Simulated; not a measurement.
# Ni8As2Nd2, r2SCAN: a self-consistent calculation at fixed positions

Program: an electronic-structure code (development build), plane waves with its own PAW datasets. The cell is a known structure type with other elements put in, then strained and with its atoms displaced. It was generated, and needn't be a real material.

## Input

Lengths are in Å, energies in eV and positions fractional. Keys for the starting density, mixing and convergence are left out.

```yaml
crystal:
  lattice:
    - [5.213815, 0.004602, 0.00302]
    - [-2.602922, 4.5115, -0.004607]
    - [0.004157, -0.004921, 7.205832]
  atoms:
    - { symbol: Ni, position: [0.344307, 0.655077, 0.979974] }
    - { symbol: Ni, position: [0.703252, 0.329301, 0.003783] }
    - { symbol: As, position: [0.363232, 0.70504, 0.532339] }
    - { symbol: As, position: [0.672288, 0.306114, 0.495385] }
    - { symbol: Nd, position: [0.982861, 0.016593, 0.481035] }
    - { symbol: Nd, position: [0.979185, 0.98668, 0.992779] }
    - { symbol: Ni, position: [0.51198, 0.012632, 0.3074] }
    - { symbol: Ni, position: [0.52717, 0.547182, 0.244898] }
    - { symbol: Ni, position: [0.01202, 0.491264, 0.298922] }
    - { symbol: Ni, position: [0.96861, 0.492508, 0.698399] }
    - { symbol: Ni, position: [0.541171, 0.517815, 0.718884] }
    - { symbol: Ni, position: [0.509096, 0.978607, 0.74095] }
kpoints:
  mp_grid: { grid: [4, 4, 3], shift: [0.5, 0.0, 0.5] }
magnetization:
  spin_polarized: false
scf:
  occupations: { method: fermi_dirac, width: 0.0453 }
  lower_state_search: standard
hamiltonian:
  pseudopotentials: { kind: paw }
  xc: r2scan
basis:
  ecutwfc: 500
```

## Result

- Free energy: -71175.4289 eV per cell, -5931.2857 eV per atom (its zero depends on the PAW datasets)
- Energy extrapolated to zero smearing: -71175.2880 eV per cell
- Valence electrons: 202
- k-points at the start of the run: 24
- Spin: not polarised

Electrons near each atom are the smooth valence density's integral over a sphere (radii in Å: Ni 1.38, As 1.40, Nd 1.40). The spheres may overlap, only waves up to 11 Å⁻¹ are summed, and the values aren't ionic charges.

| Atom | Electrons |
|---|---|
| Ni 1 | 17.69 |
| Ni 2 | 17.65 |
| As 3 | 15.62 |
| As 4 | 16.00 |
| Nd 5 | 11.78 |
| Nd 6 | 11.49 |
| Ni 7 | 18.74 |
| Ni 8 | 17.80 |
| Ni 9 | 18.18 |
| Ni 10 | 18.53 |
| Ni 11 | 18.26 |
| Ni 12 | 18.59 |

Long-wave Fourier components of the smooth valence density, as its integral over the cell times exp(-iG·r), in electrons:

| h k l | d, Å | Re | Im |
|---|---|---|---|
| 0 0 1 | 7.206 | -13.6 | 3.91 |
| 1 0 0 | 4.518 | -39.2 | 16.7 |
| 0 1 0 | 4.514 | -35.9 | 4.91 |
| 1 -1 0 | 4.511 | -44.2 | 9.42 |
| 1 0 1 | 3.829 | -1.60 | -4.83 |
| 0 1 -1 | 3.828 | 2.27 | 2.72 |
| 1 0 -1 | 3.828 | 0.15 | 2.52 |
| 1 -1 1 | 3.827 | 12.0 | -1.63 |
| 0 1 1 | 3.823 | -7.93 | -0.11 |
| 1 -1 -1 | 3.821 | 9.78 | 4.32 |
| 0 0 2 | 3.603 | -11.6 | 2.90 |
| 0 1 -2 | 2.818 | 12.8 | -21.6 |
| 1 -1 2 | 2.818 | 2.44 | -7.84 |
| 1 0 2 | 2.817 | 19.9 | -2.10 |

This state isn't known to be the ground state.
